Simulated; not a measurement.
# O8Ni2Mn4, a composed functional: a self-consistent calculation at fixed positions

Program: an electronic-structure code (development build), plane waves with its own PAW datasets. The cell is strained, with displaced atoms. It was generated, and needn't be a real material.

## Input

Lengths are in Å, energies in eV and positions fractional. Keys for the starting density, mixing and convergence are left out.

```yaml
crystal:
  lattice:
    - [0.05063, 4.127815, 4.203792]
    - [4.378882, -0.056954, 4.311376]
    - [4.320364, 4.176881, 0.001564]
  atoms:
    - { symbol: O, position: [0.388274, 0.39299, 0.368382] }
    - { symbol: O, position: [0.405394, 0.859681, 0.866606] }
    - { symbol: O, position: [0.40745, 0.382983, 0.823395] }
    - { symbol: O, position: [0.860435, 0.412267, 0.866692] }
    - { symbol: O, position: [0.832314, 0.388103, 0.397096] }
    - { symbol: O, position: [0.88104, 0.864587, 0.849055] }
    - { symbol: O, position: [0.393936, 0.837188, 0.398571] }
    - { symbol: O, position: [0.85725, 0.870944, 0.407823] }
    - { symbol: Ni, position: [0.00575, 0.004637, 0.003487] }
    - { symbol: Ni, position: [0.242477, 0.236354, 0.267588] }
    - { symbol: Mn, position: [0.62563, 0.635153, 0.627576] }
    - { symbol: Mn, position: [0.112417, 0.630529, 0.640786] }
    - { symbol: Mn, position: [0.60927, 0.623583, 0.131579] }
    - { symbol: Mn, position: [0.617722, 0.134217, 0.609753] }
kpoints:
  mp_grid: { grid: [4, 4, 4], shift: [0.5, 0.0, 0.5] }
magnetization:
  spin_polarized: false
scf:
  occupations: { method: fermi_dirac, width: 0.0443 }
  lower_state_search: "off"
hamiltonian:
  pseudopotentials: { kind: paw }
  xc: { exchange: { rpbe: 0.86, rpw86: 0.14 }, correlation: vwn5 }
basis:
  ecutwfc: 420
```

## Result

- Free energy: -32107.3599 eV per cell, -2293.3828 eV per atom (its zero depends on the PAW datasets)
- Energy extrapolated to zero smearing: -32107.2703 eV per cell
- Valence electrons: 144
- k-points at the start of the run: 32
- Spin: not polarised

Electrons near each atom are the smooth valence density's integral over a sphere (radii in Å: O 0.95, Ni 1.38, Mn 1.40). The spheres may overlap, only waves up to 11 Å⁻¹ are summed, and the values aren't ionic charges.

| Atom | Electrons |
|---|---|
| O 1 | 5.69 |
| O 2 | 5.70 |
| O 3 | 5.66 |
| O 4 | 5.68 |
| O 5 | 5.68 |
| O 6 | 5.66 |
| O 7 | 5.68 |
| O 8 | 5.69 |
| Ni 9 | 17.60 |
| Ni 10 | 17.52 |
| Mn 11 | 15.11 |
| Mn 12 | 14.93 |
| Mn 13 | 14.90 |
| Mn 14 | 14.89 |

Long-wave Fourier components of the smooth valence density, as its integral over the cell times exp(-iG·r), in electrons:

| h k l | d, Å | Re | Im |
|---|---|---|---|
| 0 1 0 | 4.996 | -3.91 | 5.44 |
| 0 0 1 | 4.908 | -8.00 | 5.43 |
| 1 1 1 | 4.906 | -3.29 | -7.43 |
| 1 0 0 | 4.831 | -5.72 | 4.84 |
| 0 1 1 | 4.323 | -3.14 | -0.20 |
| 1 1 0 | 4.255 | 2.03 | -3.06 |
| 1 0 1 | 4.180 | 1.29 | 0.04 |
| 1 2 1 | 3.072 | 27.9 | 1.57 |
| 0 1 -1 | 3.020 | 27.8 | 3.30 |
| 1 -1 0 | 3.007 | 28.0 | -2.11 |
| 1 1 2 | 3.003 | 27.4 | -4.54 |
| 1 0 -1 | 2.995 | 28.3 | -2.74 |
| 2 1 1 | 2.945 | 27.0 | 1.90 |
| 0 2 1 | 2.621 | 25.4 | 20.7 |

This state isn't known to be the ground state.
